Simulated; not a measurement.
# VIr, r2SCAN: a self-consistent calculation at fixed positions

Program: an electronic-structure code (development build), plane waves with its own PAW datasets. The cell is a known structure type with other elements put in, then strained and with its atoms displaced. It was generated, and needn't be a real material.

## Input

Lengths are in Å, energies in eV and positions fractional. Keys for the starting density, mixing and convergence are left out.

```yaml
crystal:
  lattice:
    - [3.034163, 0.038234, -0.007329]
    - [0.038234, 3.035336, -0.004194]
    - [-0.007329, -0.004194, 2.971749]
  atoms:
    - { symbol: V, position: [0.556525, 0.419063, 0.558669] }
    - { symbol: Ir, position: [0.022462, 0.972198, 0.077438] }
kpoints:
  mp_grid: { grid: [6, 6, 6], shift: [0.0, 0.5, 0.5] }
magnetization:
  spin_polarized: false
scf:
  occupations: { method: gaussian, width: 0.0819 }
  lower_state_search: "off"
hamiltonian:
  pseudopotentials: { kind: paw }
  xc: r2scan
basis:
  ecutwfc: 500
```

## Result

- Free energy: -14866.2524 eV per cell, -7433.1262 eV per atom (its zero depends on the PAW datasets)
- Energy extrapolated to zero smearing: -14866.2478 eV per cell
- Valence electrons: 30
- k-points at the start of the run: 108
- Spin: not polarised

Electrons near each atom are the smooth valence density's integral over a sphere (radii in Å: V 1.40, Ir 1.40). The spheres may overlap, only waves up to 11 Å⁻¹ are summed, and the values aren't ionic charges.

| Atom | Electrons |
|---|---|
| V 1 | 12.66 |
| Ir 2 | 16.27 |

Long-wave Fourier components of the smooth valence density, as the integral over the cell of the density times exp(-iG·r), in electrons:

| h k l | d, Å | Re | Im |
|---|---|---|---|
| 0 1 0 | 3.035 | 2.60 | -2.40 |
| 1 0 0 | 3.033 | 2.09 | 1.55 |
| 0 0 1 | 2.972 | 1.01 | -1.66 |
| 1 1 0 | 2.173 | 12.7 | 1.17 |
| 1 0 -1 | 2.128 | 12.0 | 2.22 |
| 0 1 -1 | 2.126 | 8.85 | 8.53 |
| 0 1 1 | 2.120 | 11.9 | -1.08 |
| 1 -1 0 | 2.119 | 9.85 | -6.52 |
| 1 0 1 | 2.118 | 9.58 | -7.67 |
| 1 1 -1 | 1.759 | -0.41 | -0.24 |
| 1 1 1 | 1.750 | -0.81 | -0.85 |
| 1 -1 -1 | 1.726 | -0.04 | 2.93 |
| 1 -1 1 | 1.724 | 1.32 | 1.44 |
| 0 2 0 | 1.517 | 4.76 | 4.20 |

This state isn't known to be the ground state.
